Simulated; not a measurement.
# AgHg2Ti, PBE: a self-consistent calculation at fixed positions

Program: an electronic-structure code (development build), plane waves with its own PAW datasets. The cell matches entry 1509376 of the Crystallography Open Database, at 0.982 times its volume per atom.

## Input

Lengths are in Å, energies in eV and positions fractional. Keys for the starting density, mixing and convergence are left out.

```yaml
crystal:
  lattice:
    - [4.125013, 0.0, 0.0]
    - [0.0, 4.125013, 0.0]
    - [0.0, 0.0, 4.035555]
  atoms:
    - { symbol: Ag, position: [0.0, 0.0, 0.0] }
    - { symbol: Hg, position: [0.0, 0.5, 0.5] }
    - { symbol: Hg, position: [0.5, 0.0, 0.5] }
    - { symbol: Ti, position: [0.5, 0.5, 0.0] }
kpoints:
  mp_grid: { grid: [4, 4, 5], shift: [0.0, 0.0, 0.5] }
magnetization:
  spin_polarized: false
scf:
  occupations: { method: fermi_dirac }
  lower_state_search: "off"
hamiltonian:
  pseudopotentials: { kind: paw }
  xc: pbe
basis:
  ecutwfc: 420
```

## Result

- Free energy: -37716.2296 eV per cell, -9429.0574 eV per atom (its zero depends on the PAW datasets)
- Energy extrapolated to zero smearing: -37716.1455 eV per cell
- Valence electrons: 71
- k-points at the start of the run: 18
- Spin: not polarised

Electrons near each atom are the smooth valence density's integral over a sphere (radii in Å: Ag 1.40, Hg 1.40, Ti 1.40). The spheres may overlap, only waves up to 11 Å⁻¹ are summed, and the values aren't ionic charges.

| Atom | Electrons |
|---|---|
| Ag 1 | 18.26 |
| Hg 2 | 18.84 |
| Hg 3 | 18.84 |
| Ti 4 | 10.81 |

Long-wave Fourier components of the smooth valence density, as its integral over the cell times exp(-iG·r), in electrons:

| h k l | d, Å | Re | Im |
|---|---|---|---|
| 0 1 0 | 4.125 | 6.16 | 0.00 |
| 1 0 0 | 4.125 | 6.16 | 0.00 |
| 0 0 1 | 4.036 | -6.56 | 0.00 |
| 1 1 0 | 2.917 | -4.94 | 0.00 |
| 1 -1 0 | 2.917 | -4.94 | 0.00 |
| 0 1 1 | 2.885 | 5.25 | 0.00 |
| 0 1 -1 | 2.885 | 5.25 | 0.00 |
| 1 0 1 | 2.885 | 5.25 | 0.00 |
| 1 0 -1 | 2.885 | 5.25 | 0.00 |
| 1 1 1 | 2.364 | 35.6 | 0.00 |
| 1 1 -1 | 2.364 | 35.6 | 0.00 |
| 1 -1 1 | 2.364 | 35.6 | 0.00 |
| 1 -1 -1 | 2.364 | 35.6 | 0.00 |
| 0 2 0 | 2.062 | 30.0 | 0.00 |

This state isn't known to be the ground state.
